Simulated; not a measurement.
# H3BNd, r2SCAN: a self-consistent calculation at fixed positions

Program: an electronic-structure code (development build), plane waves with its own PAW datasets. The cell is a known structure type with other elements put in, at an estimated volume. It was generated, and needn't be a real material.

## Input

Lengths are in Å, energies in eV and positions fractional. Keys for the starting density, mixing and convergence are left out.

```yaml
crystal:
  lattice:
    - [3.509013, 0.0, 0.0]
    - [0.0, 3.509013, 0.0]
    - [0.0, 0.0, 4.440147]
  atoms:
    - { symbol: H, position: [0.5, 0.5, 0.1059] }
    - { symbol: B, position: [0.5, 0.5, 0.662] }
    - { symbol: H, position: [0.0, 0.5, 0.5] }
    - { symbol: H, position: [0.5, 0.0, 0.5] }
    - { symbol: Nd, position: [0.0, 0.0, 0.0] }
kpoints:
  mp_grid: { grid: [5, 5, 4], shift: [0.5, 0.5, 0.0] }
magnetization:
  spin_polarized: false
scf:
  occupations: { method: fermi_dirac }
  lower_state_search: "off"
hamiltonian:
  pseudopotentials: { kind: paw }
  xc: r2scan
basis:
  ecutwfc: 500
```

## Result

- Free energy: -7544.4463 eV per cell, -1508.8893 eV per atom (its zero depends on the PAW datasets)
- Energy extrapolated to zero smearing: -7544.2490 eV per cell
- Valence electrons: 20
- k-points at the start of the run: 18
- Spin: not polarised

Electrons near each atom are the smooth valence density's integral over a sphere (radii in Å: H 0.66, B 1.15, Nd 1.40). The spheres may overlap, only waves up to 11 Å⁻¹ are summed, and the values aren't ionic charges.

| Atom | Electrons |
|---|---|
| H 1 | 0.61 |
| B 2 | 2.32 |
| H 3 | 0.55 |
| H 4 | 0.55 |
| Nd 5 | 11.53 |

Long-wave Fourier components of the smooth valence density, as its integral over the cell times exp(-iG·r), in electrons:

| h k l | d, Å | Re | Im |
|---|---|---|---|
| 0 0 1 | 4.440 | 7.45 | 1.31 |
| 0 1 0 | 3.509 | 5.31 | 0.00 |
| 1 0 0 | 3.509 | 5.31 | 0.00 |
| 0 1 1 | 2.753 | 5.89 | -0.52 |
| 0 1 -1 | 2.753 | 5.89 | 0.52 |
| 1 0 1 | 2.753 | 5.89 | -0.52 |
| 1 0 -1 | 2.753 | 5.89 | 0.52 |
| 1 1 0 | 2.481 | 5.29 | 0.00 |
| 1 -1 0 | 2.481 | 5.29 | 0.00 |
| 0 0 2 | 2.220 | 4.80 | -1.02 |
| 1 1 1 | 2.166 | 4.93 | 0.13 |
| 1 1 -1 | 2.166 | 4.93 | -0.13 |
| 1 -1 1 | 2.166 | 4.93 | 0.13 |
| 1 -1 -1 | 2.166 | 4.93 | -0.13 |

A later search on this cell and these settings reached a state 24 meV per atom lower, so the state above isn't the ground state.
